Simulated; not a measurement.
# Fe2Au2S4Cs2, B3LYP: a self-consistent calculation at fixed positions

Program: an electronic-structure code (development build), plane waves with its own PAW datasets. The cell is a known structure type with other elements put in, at an estimated volume. It was generated, and needn't be a real material.

## Input

Lengths are in Å, energies in eV and positions fractional. Keys for the starting density, mixing and convergence are left out.

```yaml
crystal:
  lattice:
    - [6.299078, 0.0, 0.0]
    - [3.149539, -6.724101, 0.0]
    - [0.0, 0.0, -5.776268]
  atoms:
    - { symbol: Fe, position: [0.75, 0.0, 0.5] }
    - { symbol: Fe, position: [0.25, 0.0, 0.5] }
    - { symbol: Au, position: [0.5, 0.0, 0.0] }
    - { symbol: Au, position: [0.0, 0.0, 0.0] }
    - { symbol: S, position: [0.6087, 0.7826, 0.7119] }
    - { symbol: S, position: [0.8913, 0.2174, 0.7119] }
    - { symbol: S, position: [0.3913, 0.2174, 0.2881] }
    - { symbol: S, position: [0.1087, 0.7826, 0.2881] }
    - { symbol: Cs, position: [0.25, 0.5, 0.7719] }
    - { symbol: Cs, position: [0.75, 0.5, 0.2281] }
kpoints:
  mp_grid: { grid: [2, 2, 2], shift: [0, 0, 0] }
magnetization:
  spin_polarized: false
scf:
  occupations: { method: fermi_dirac, width: 0.014 }
hamiltonian:
  pseudopotentials: { kind: paw }
  xc: b3lyp
basis:
  ecutwfc: 420
```

## Result

The hybrid ran on the mesh above. Its free energy and density were then corrected to a 3×3×3 mesh, by adding the change that a BLYP run showed between the two meshes.

- Free energy: -50302.0785 eV per cell, -5030.2079 eV per atom (its zero depends on the PAW datasets)
- Valence electrons: 112
- k-points at the start of the run: 6
- Spin: not polarised

Electrons near each atom are the smooth valence density's integral over a sphere (radii in Å: Fe 1.40, Au 1.40, S 1.32, Cs 1.40). The spheres may overlap, only waves up to 11 Å⁻¹ are summed, and the values aren't ionic charges.

| Atom | Electrons |
|---|---|
| Fe 1 | 15.31 |
| Fe 2 | 15.31 |
| Au 3 | 18.15 |
| Au 4 | 18.15 |
| S 5 | 5.51 |
| S 6 | 5.51 |
| S 7 | 5.51 |
| S 8 | 5.51 |
| Cs 9 | 6.71 |
| Cs 10 | 6.71 |

Long-wave Fourier components of the smooth valence density, as its integral over the cell times exp(-iG·r), in electrons:

| h k l | d, Å | Re | Im |
|---|---|---|---|
| 0 1 0 | 6.724 | 54.1 | 0.00 |
| 0 0 1 | 5.776 | 1.35 | 0.00 |
| 0 1 1 | 4.382 | 0.94 | 0.00 |
| 0 1 -1 | 4.382 | 0.94 | 0.00 |
| 1 0 1 | 4.059 | -0.19 | 0.00 |
| 1 0 -1 | 4.059 | 0.19 | 0.00 |
| 1 1 1 | 4.059 | 0.19 | 0.00 |
| 1 1 -1 | 4.059 | -0.19 | 0.00 |
| 0 2 0 | 3.362 | 45.7 | 0.00 |
| 2 1 0 | 3.150 | 18.9 | 0.00 |
| 1 2 1 | 3.087 | 15.7 | 0.00 |
| 1 2 -1 | 3.087 | -15.7 | 0.00 |
| 1 -1 1 | 3.087 | -15.7 | 0.00 |
| 1 -1 -1 | 3.087 | 15.7 | 0.00 |

This state isn't known to be the ground state.
